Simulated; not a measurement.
# Pr2Co2C4, PBE +U: a self-consistent calculation at fixed positions

Program: an electronic-structure code (development build), plane waves with its own PAW datasets. The cell matches entry 1540893 of the Crystallography Open Database, at 0.987 times its volume per atom.

## Input

Lengths are in Å, energies in eV and positions fractional. Keys for the starting density, mixing and convergence are left out.

```yaml
crystal:
  lattice:
    - [3.6837211, 2.66685281, 0.0]
    - [3.6837211, -2.66685281, 0.0]
    - [1.08414187, 0.0, -5.2213474]
  atoms:
    - { symbol: Pr, position: [0.927, 0.073, 0.0], spin: 2.0 }
    - { symbol: Pr, position: [0.073, 0.927, 0.5], spin: -2.0 }
    - { symbol: Co, position: [0.64, 0.762, 0.941], spin: 3.0 }
    - { symbol: Co, position: [0.762, 0.64, 0.441], spin: -3.0 }
    - { symbol: C, position: [0.953, 0.593, 0.171], spin: 0.0 }
    - { symbol: C, position: [0.593, 0.953, 0.671], spin: 0.0 }
    - { symbol: C, position: [0.002, 0.852, 0.02], spin: 0.0 }
    - { symbol: C, position: [0.852, 0.002, 0.52], spin: 0.0 }
kpoints:
  mp_grid: { grid: [4, 4, 4], shift: [0.0, 0.0, 0.5] }
magnetization:
  spin_polarized: true
scf:
  occupations: { method: fermi_dirac }
hamiltonian:
  pseudopotentials: { kind: paw }
  xc: pbe
  hubbard:
    projectors: all-electron-ortho-atomic
    sites:
      - { species: Co, l: d, u_eff: 1.29 }
      - { species: Pr, l: f, u_eff: 5.29 }
basis:
  ecutwfc: 420
```

## Result

- Free energy: -24942.3733 eV per cell, -3117.7967 eV per atom (its zero depends on the PAW datasets)
- Energy extrapolated to zero smearing: -24942.3445 eV per cell
- Valence electrons: 76
- k-points at the start of the run: 32
- Spin: collinear
- Total spin moment of the cell: about 0.0 μB

Electrons near each atom are the smooth valence density's integral over a sphere (radii in Å: Pr 1.40, Co 1.39, C 1.06). The spheres may overlap, only waves up to 11 Å⁻¹ are summed, and the values aren't ionic charges. The spin moments are the program's own, from other spheres that don't overlap.

| Atom | Electrons | Spin moment, μB |
|---|---|---|
| Pr 1 | 14.16 | -0.04 |
| Pr 2 | 14.16 | 0.04 |
| Co 3 | 18.25 | 0.31 |
| Co 4 | 18.25 | -0.31 |
| C 5 | 4.78 | -0.01 |
| C 6 | 4.78 | 0.01 |
| C 7 | 8.49 | 0.00 |
| C 8 | 8.49 | 0.00 |

Long-wave Fourier components of the smooth valence density, as its integral over the cell times exp(-iG·r), in electrons:

| h k l | d, Å | Re | Im |
|---|---|---|---|
| 0 1 0 | 4.289 | 12.8 | 30.9 |
| 1 0 0 | 4.289 | 12.8 | 30.9 |
| 1 1 0 | 3.607 | -9.58 | -9.47 |
| 0 1 1 | 3.530 | 5.41 | 7.29 |
| 1 0 1 | 3.530 | -5.41 | -7.29 |
| 0 1 -1 | 3.134 | 5.72 | -7.76 |
| 1 0 -1 | 3.134 | -5.72 | 7.76 |
| 1 -1 0 | 2.667 | 23.6 | 0.00 |
| 0 0 2 | 2.611 | 29.2 | 11.5 |
| 1 -1 1 | 2.375 | -8.27 | 15.9 |
| 1 -1 -1 | 2.375 | 8.27 | 15.9 |
| 0 1 2 | 2.360 | -5.55 | 9.91 |
| 1 0 2 | 2.360 | -5.55 | 9.91 |
| 1 1 2 | 2.354 | 9.35 | -16.5 |

This state isn't known to be the ground state. An open f shell has many self-consistent states, and a run often ends in a higher one.
